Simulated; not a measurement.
# Sn3Hf, PBE: a self-consistent calculation at fixed positions

Program: an electronic-structure code (development build), plane waves with its own PAW datasets. The cell is a known structure type with other elements put in, then strained and with its atoms displaced. It was generated, and needn't be a real material.

## Input

Lengths are in Å, energies in eV and positions fractional. Keys for the starting density, mixing and convergence are left out.

```yaml
crystal:
  lattice:
    - [4.62625, 0.054598, 0.026319]
    - [0.054598, 4.654741, -0.045385]
    - [0.026319, -0.045385, 4.639191]
  atoms:
    - { symbol: Sn, position: [0.978251, 0.491194, 0.49638] }
    - { symbol: Sn, position: [0.508937, 0.038325, 0.463303] }
    - { symbol: Sn, position: [0.521697, 0.491061, 0.9952] }
    - { symbol: Hf, position: [0.953494, 0.00611, 0.966446] }
kpoints:
  mp_grid: { grid: [4, 4, 4], shift: [0.0, 0.5, 0.0] }
magnetization:
  spin_polarized: false
scf:
  occupations: { method: fermi_dirac }
  lower_state_search: "off"
hamiltonian:
  pseudopotentials: { kind: paw }
  xc: pbe
basis:
  ecutwfc: 420
```

## Result

- Free energy: -33793.4681 eV per cell, -8448.3670 eV per atom (its zero depends on the PAW datasets)
- Energy extrapolated to zero smearing: -33793.4089 eV per cell
- Valence electrons: 68
- k-points at the start of the run: 32
- Spin: not polarised

Electrons near each atom are the smooth valence density's integral over a sphere (radii in Å: Sn 1.40, Hf 1.40). The spheres may overlap, only waves up to 11 Å⁻¹ are summed, and the values aren't ionic charges.

| Atom | Electrons |
|---|---|
| Sn 1 | 12.24 |
| Sn 2 | 12.26 |
| Sn 3 | 12.26 |
| Hf 4 | 23.78 |

Long-wave Fourier components of the smooth valence density, as its integral over the cell times exp(-iG·r), in electrons:

| h k l | d, Å | Re | Im |
|---|---|---|---|
| 0 1 0 | 4.653 | 10.3 | -4.62 |
| 0 0 1 | 4.638 | 10.4 | 2.11 |
| 1 0 0 | 4.625 | 9.71 | 9.76 |
| 1 1 0 | 3.320 | 9.44 | 4.86 |
| 0 1 -1 | 3.318 | 9.89 | -0.49 |
| 1 0 1 | 3.294 | 7.22 | 9.97 |
| 1 0 -1 | 3.256 | 9.18 | -0.47 |
| 0 1 1 | 3.253 | 9.14 | 3.12 |
| 1 -1 0 | 3.242 | 8.41 | 2.02 |
| 1 1 -1 | 2.707 | 37.1 | -2.58 |
| 1 1 1 | 2.692 | 36.2 | 7.92 |
| 1 -1 1 | 2.685 | 34.9 | 10.8 |
| 1 -1 -1 | 2.630 | 36.9 | 0.42 |
| 0 2 0 | 2.326 | 32.1 | -2.63 |

This state isn't known to be the ground state.
